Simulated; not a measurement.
# FeTe2S4, r2SCAN: a self-consistent calculation at fixed positions

Program: an electronic-structure code (development build), plane waves with its own PAW datasets. The cell is a known structure type with other elements put in, at an estimated volume. It was generated, and needn't be a real material.

## Input

Lengths are in Å, energies in eV and positions fractional. Keys for the starting density, mixing and convergence are left out.

```yaml
crystal:
  lattice:
    - [3.944207, 0.0, 0.0]
    - [-1.972104, 3.415787, 0.0]
    - [0.0, 0.0, 13.013509]
  atoms:
    - { symbol: Fe, position: [0.0, 0.0, 0.5] }
    - { symbol: Te, position: [0.3333, 0.6667, 0.2092] }
    - { symbol: Te, position: [0.6667, 0.3333, 0.7908] }
    - { symbol: S, position: [0.3333, 0.6667, 0.8694] }
    - { symbol: S, position: [0.6667, 0.3333, 0.1306] }
    - { symbol: S, position: [0.3333, 0.6667, 0.3927] }
    - { symbol: S, position: [0.6667, 0.3333, 0.6073] }
kpoints:
  mp_grid: { grid: [5, 5, 2], shift: [0.0, 0.0, 0.0] }
magnetization:
  spin_polarized: false
scf:
  occupations: { method: fermi_dirac, width: 0.0144 }
  lower_state_search: "off"
hamiltonian:
  pseudopotentials: { kind: paw }
  xc: r2scan
basis:
  ecutwfc: 500
```

## Result

- Free energy: -22092.8751 eV per cell, -3156.1250 eV per atom (its zero depends on the PAW datasets)
- Energy extrapolated to zero smearing: -22092.8742 eV per cell
- Valence electrons: 72
- k-points at the start of the run: 18
- Spin: not polarised

Electrons near each atom are the smooth valence density's integral over a sphere (radii in Å: Fe 1.40, Te 1.40, S 1.32). The spheres may overlap, only waves up to 11 Å⁻¹ are summed, and the values aren't ionic charges.

| Atom | Electrons |
|---|---|
| Fe 1 | 15.00 |
| Te 2 | 14.14 |
| Te 3 | 14.14 |
| S 4 | 5.39 |
| S 5 | 5.39 |
| S 6 | 5.29 |
| S 7 | 5.29 |

Long-wave Fourier components of the smooth valence density, as its integral over the cell times exp(-iG·r), in electrons:

| h k l | d, Å | Re | Im |
|---|---|---|---|
| 0 0 1 | 13.014 | -9.01 | 0.00 |
| 0 0 2 | 6.507 | -7.84 | 0.00 |
| 0 0 3 | 4.338 | -32.5 | 0.00 |
| 0 1 0 | 3.416 | -4.43 | 0.00 |
| 1 0 0 | 3.416 | -4.43 | 0.00 |
| 1 -1 0 | 3.416 | -4.45 | 0.00 |
| 0 1 1 | 3.304 | 2.00 | 0.00 |
| 0 1 -1 | 3.304 | -30.4 | 0.00 |
| 1 0 1 | 3.304 | -30.4 | 0.00 |
| 1 0 -1 | 3.304 | 2.00 | 0.00 |
| 1 -1 1 | 3.304 | 1.99 | 0.00 |
| 1 -1 -1 | 3.304 | -30.4 | 0.00 |
| 0 0 4 | 3.253 | 10.8 | 0.00 |
| 0 1 2 | 3.024 | 18.2 | 0.00 |

This state isn't known to be the ground state.
